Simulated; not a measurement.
# GeSrO8P2, r2SCAN: a self-consistent calculation at fixed positions

Program: an electronic-structure code (development build), plane waves with its own PAW datasets. The cell is a crystal's, with a point defect. It was generated, and needn't be a real material.

## Input

Lengths are in Å, energies in eV and positions fractional. Keys for the starting density, mixing and convergence are left out.

```yaml
crystal:
  lattice:
    - [3.990718, 2.57781, 0.089481]
    - [3.965265, -2.538323, 0.043006]
    - [0.403559, -0.064617, -7.576776]
  atoms:
    - { symbol: Ge, position: [0.002471, 0.004806, 0.001812] }
    - { symbol: Sr, position: [0.992029, 0.024312, 0.500699] }
    - { symbol: O, position: [0.368442, 0.350539, 0.79302] }
    - { symbol: P, position: [0.619857, 0.629693, 0.20302] }
    - { symbol: O, position: [0.235849, 0.239502, 0.952279] }
    - { symbol: O, position: [0.773489, 0.770358, 0.04456] }
    - { symbol: O, position: [0.304712, 0.300111, 0.610922] }
    - { symbol: O, position: [0.686949, 0.695714, 0.389039] }
    - { symbol: P, position: [0.734435, 0.223937, 0.807412] }
    - { symbol: O, position: [0.759918, 0.285098, 0.183732] }
    - { symbol: O, position: [0.282642, 0.766178, 0.183113] }
    - { symbol: O, position: [0.245282, 0.72266, 0.81614] }
kpoints:
  mp_grid: { grid: [4, 4, 3], shift: [0.0, 0.0, 0.5] }
magnetization:
  spin_polarized: false
scf:
  occupations: { method: fermi_dirac, width: 0.0184 }
  lower_state_search: "off"
hamiltonian:
  pseudopotentials: { kind: paw }
  xc: r2scan
basis:
  ecutwfc: 500
```

## Result

- Free energy: -13913.4971 eV per cell, -1159.4581 eV per atom (its zero depends on the PAW datasets)
- Energy extrapolated to zero smearing: -13913.4971 eV per cell
- Valence electrons: 82
- k-points at the start of the run: 26
- Spin: not polarised

Electrons near each atom are the smooth valence density's integral over a sphere (radii in Å: Ge 1.40, Sr 1.40, O 0.95, P 1.39). The spheres may overlap, only waves up to 11 Å⁻¹ are summed, and the values aren't ionic charges.

| Atom | Electrons |
|---|---|
| Ge 1 | 14.51 |
| Sr 2 | 8.04 |
| O 3 | 5.91 |
| P 4 | 10.01 |
| O 5 | 5.64 |
| O 6 | 5.89 |
| O 7 | 5.60 |
| O 8 | 5.90 |
| P 9 | 5.98 |
| O 10 | 6.03 |
| O 11 | 6.05 |
| O 12 | 5.60 |

Long-wave Fourier components of the smooth valence density, as the integral over the cell of the density times exp(-iG·r), in electrons:

| h k l | d, Å | Re | Im |
|---|---|---|---|
| 0 0 1 | 7.582 | 17.7 | 0.15 |
| 1 0 0 | 4.323 | 8.98 | -3.38 |
| 0 1 0 | 4.281 | 9.40 | -0.76 |
| 1 1 0 | 3.976 | 15.6 | -0.05 |
| 0 0 2 | 3.791 | 8.71 | -1.12 |
| 0 1 1 | 3.784 | 18.7 | 0.27 |
| 1 0 1 | 3.764 | 22.9 | -2.60 |
| 1 0 -1 | 3.748 | -8.67 | -1.19 |
| 0 1 -1 | 3.674 | -5.17 | 2.16 |
| 1 1 1 | 3.575 | -5.92 | -2.05 |
| 1 1 -1 | 3.469 | 21.0 | 4.16 |
| 0 1 2 | 2.888 | 13.8 | -1.73 |
| 1 0 2 | 2.857 | 18.2 | 2.71 |
| 1 0 -2 | 2.843 | 16.5 | 4.42 |

This state isn't known to be the ground state.
